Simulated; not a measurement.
# Ba3Cr2O8, a composed functional +U: a self-consistent calculation at fixed positions

Program: an electronic-structure code (development build), plane waves with its own PAW datasets. The cell matches entry 2002216 of the Crystallography Open Database, at 0.975 times its volume per atom.

## Input

Lengths are in Å, energies in eV and positions fractional. Keys for the starting density, mixing and convergence are left out.

```yaml
crystal:
  lattice:
    - [2.85383407, 1.64765914, 7.06823862]
    - [-2.85383407, 1.64765914, 7.06823862]
    - [0.0, -3.2953282, 7.06823862]
  atoms:
    - { symbol: Ba, position: [0.0, 0.0, 0.0] }
    - { symbol: Ba, position: [0.2053, 0.2053, 0.2053] }
    - { symbol: Ba, position: [0.7947, 0.7947, 0.7947] }
    - { symbol: Cr, position: [0.408, 0.408, 0.408] }
    - { symbol: Cr, position: [0.592, 0.592, 0.592] }
    - { symbol: O, position: [0.327, 0.327, 0.327] }
    - { symbol: O, position: [0.673, 0.673, 0.673] }
    - { symbol: O, position: [0.738, 0.218, 0.738] }
    - { symbol: O, position: [0.738, 0.738, 0.218] }
    - { symbol: O, position: [0.218, 0.738, 0.738] }
    - { symbol: O, position: [0.262, 0.782, 0.262] }
    - { symbol: O, position: [0.782, 0.262, 0.262] }
    - { symbol: O, position: [0.262, 0.262, 0.782] }
kpoints:
  mp_grid: { grid: [4, 4, 4], shift: [0.5, 0.5, 0.5] }
magnetization:
  spin_polarized: false
scf:
  occupations: { method: cold, width: 0.0194 }
  lower_state_search: "off"
hamiltonian:
  pseudopotentials: { kind: paw }
  xc: { exchange: { rpbe: 0.47, slater: 0.53 }, correlation: pbe }
  hubbard:
    projectors: all-electron-ortho-atomic
    sites: [{ species: Cr, l: d, u: 6.52, j: 0.91 }]
basis:
  ecutwfc: 420
```

## Result

- Free energy: -28623.4006 eV per cell, -2201.8000 eV per atom (its zero depends on the PAW datasets)
- Energy extrapolated to zero smearing: -28623.4006 eV per cell
- Valence electrons: 106
- k-points at the start of the run: 10
- Spin: not polarised

Electrons near each atom are the smooth valence density's integral over a sphere (radii in Å: Ba 1.40, Cr 1.40, O 0.95). The spheres may overlap, only waves up to 11 Å⁻¹ are summed, and the values aren't ionic charges.

| Atom | Electrons |
|---|---|
| Ba 1 | 7.39 |
| Ba 2 | 7.41 |
| Ba 3 | 7.41 |
| Cr 4 | 15.10 |
| Cr 5 | 15.10 |
| O 6 | 5.61 |
| O 7 | 5.61 |
| O 8 | 5.59 |
| O 9 | 5.59 |
| O 10 | 5.59 |
| O 11 | 5.59 |
| O 12 | 5.59 |
| O 13 | 5.59 |

Eigenvalues of the Hubbard occupation matrices (for one spin):

- Cr 4 3d: 0.36 0.37 0.37 0.56 0.56
- Cr 5 3d: 0.36 0.37 0.37 0.56 0.56

Long-wave Fourier components of the smooth valence density, as its integral over the cell times exp(-iG·r), in electrons:

| h k l | d, Å | Re | Im |
|---|---|---|---|
| 1 1 1 | 7.068 | -0.30 | 0.00 |
| 0 0 1 | 4.814 | -14.0 | 0.00 |
| 0 1 0 | 4.814 | -14.0 | 0.00 |
| 1 0 0 | 4.814 | -14.0 | 0.00 |
| 0 1 1 | 4.480 | 8.93 | 0.00 |
| 1 0 1 | 4.480 | 8.93 | 0.00 |
| 1 1 0 | 4.480 | 8.93 | 0.00 |
| 1 1 2 | 3.615 | -18.3 | 0.00 |
| 1 2 1 | 3.615 | -18.3 | 0.00 |
| 2 1 1 | 3.615 | -18.3 | 0.00 |
| 2 2 2 | 3.534 | -26.5 | 0.00 |
| 1 2 2 | 3.219 | 17.5 | 0.00 |
| 2 1 2 | 3.219 | 17.5 | 0.00 |
| 2 2 1 | 3.219 | 17.5 | 0.00 |

A later search on this cell and these settings reached a state 1.9 meV per atom lower, so the state above isn't the ground state.
